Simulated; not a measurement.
# COGeSH5, B3LYP5: a self-consistent calculation at fixed positions

Program: an electronic-structure code (development build), plane waves with its own PAW datasets. The system is an isolated atom, molecule or cluster in a periodic box.

## Input

Lengths are in Å, energies in eV and positions fractional. Keys for the starting density, mixing and convergence are left out.

```yaml
crystal:
  lattice:
    - [10.444573, 0.0, 0.0]
    - [0.0, 11.237536, 0.0]
    - [0.0, 0.0, 11.621234]
  atoms:
    - { symbol: C, position: [0.447124449, 0.415256623, 0.601961153], spin: 1.0 }
    - { symbol: O, position: [0.371560842, 0.436246822, 0.496226905], spin: 0.0 }
    - { symbol: Ge, position: [0.402963763, 0.592791859, 0.450419623], spin: 0.0 }
    - { symbol: S, position: [0.620407389, 0.624411982, 0.437185224], spin: 0.0 }
    - { symbol: H, position: [0.423322827, 0.47452637, 0.66520737], spin: 0.0 }
    - { symbol: H, position: [0.43053021, 0.323456643, 0.626742839], spin: 0.0 }
    - { symbol: H, position: [0.344827478, 0.612508466, 0.33479263], spin: 0.0 }
    - { symbol: H, position: [0.34579121, 0.676543357, 0.539703717], spin: 0.0 }
    - { symbol: H, position: [0.655172522, 0.506871731, 0.437642724], spin: 0.0 }
kpoints:
  mp_grid: { grid: [1, 1, 1], shift: [0, 0, 0] }
magnetization:
  spin_polarized: true
scf:
  occupations: { method: gaussian, width: 0.0367 }
hamiltonian:
  pseudopotentials: { kind: paw }
  xc: b3lyp5
basis:
  ecutwfc: 420
```

## Result

- Free energy: -6103.5877 eV per cell, -678.1764 eV per atom (its zero depends on the PAW datasets)
- Valence electrons: 35
- k-points at the start of the run: 1
- Spin: collinear
- Total spin moment of the cell: about 1.0 μB

Electrons near each atom are the smooth valence density's integral over a sphere (radii in Å: C 1.06, O 0.95, Ge 1.40, S 1.32, H 0.66). The spheres may overlap, only waves up to 11 Å⁻¹ are summed, and the values aren't ionic charges. The spin moments are the program's own, from other spheres that don't overlap.

| Atom | Electrons | Spin moment, μB |
|---|---|---|
| C 1 | 4.32 | 0.14 |
| O 2 | 5.74 | 0.11 |
| Ge 3 | 13.55 | 0.00 |
| S 4 | 5.44 | 0.00 |
| H 5 | 0.97 | 0.01 |
| H 6 | 0.89 | 0.00 |
| H 7 | 0.72 | 0.00 |
| H 8 | 0.70 | 0.00 |
| H 9 | 0.73 | 0.00 |

Long-wave Fourier components of the smooth valence density, as its integral over the cell times exp(-iG·r), in electrons:

| h k l | d, Å | Re | Im |
|---|---|---|---|
| 0 0 1 | 11.621 | -30.6 | -3.64 |
| 0 1 0 | 11.238 | -27.5 | 7.66 |
| 1 0 0 | 10.445 | -26.0 | -10.9 |
| 0 1 1 | 8.078 | 29.9 | -4.21 |
| 0 1 -1 | 8.078 | 18.4 | -9.82 |
| 1 0 1 | 7.768 | 22.9 | 11.8 |
| 1 0 -1 | 7.768 | 22.5 | 7.72 |
| 1 1 0 | 7.650 | 20.4 | 4.01 |
| 1 -1 0 | 7.650 | 20.7 | 14.4 |
| 1 1 1 | 6.390 | -22.3 | -5.99 |
| 1 1 -1 | 6.390 | -13.6 | -0.74 |
| 1 -1 1 | 6.390 | -13.5 | -13.7 |
| 1 -1 -1 | 6.390 | -22.6 | -12.7 |
| 0 0 2 | 5.811 | 20.4 | 6.82 |

This state isn't known to be the ground state.
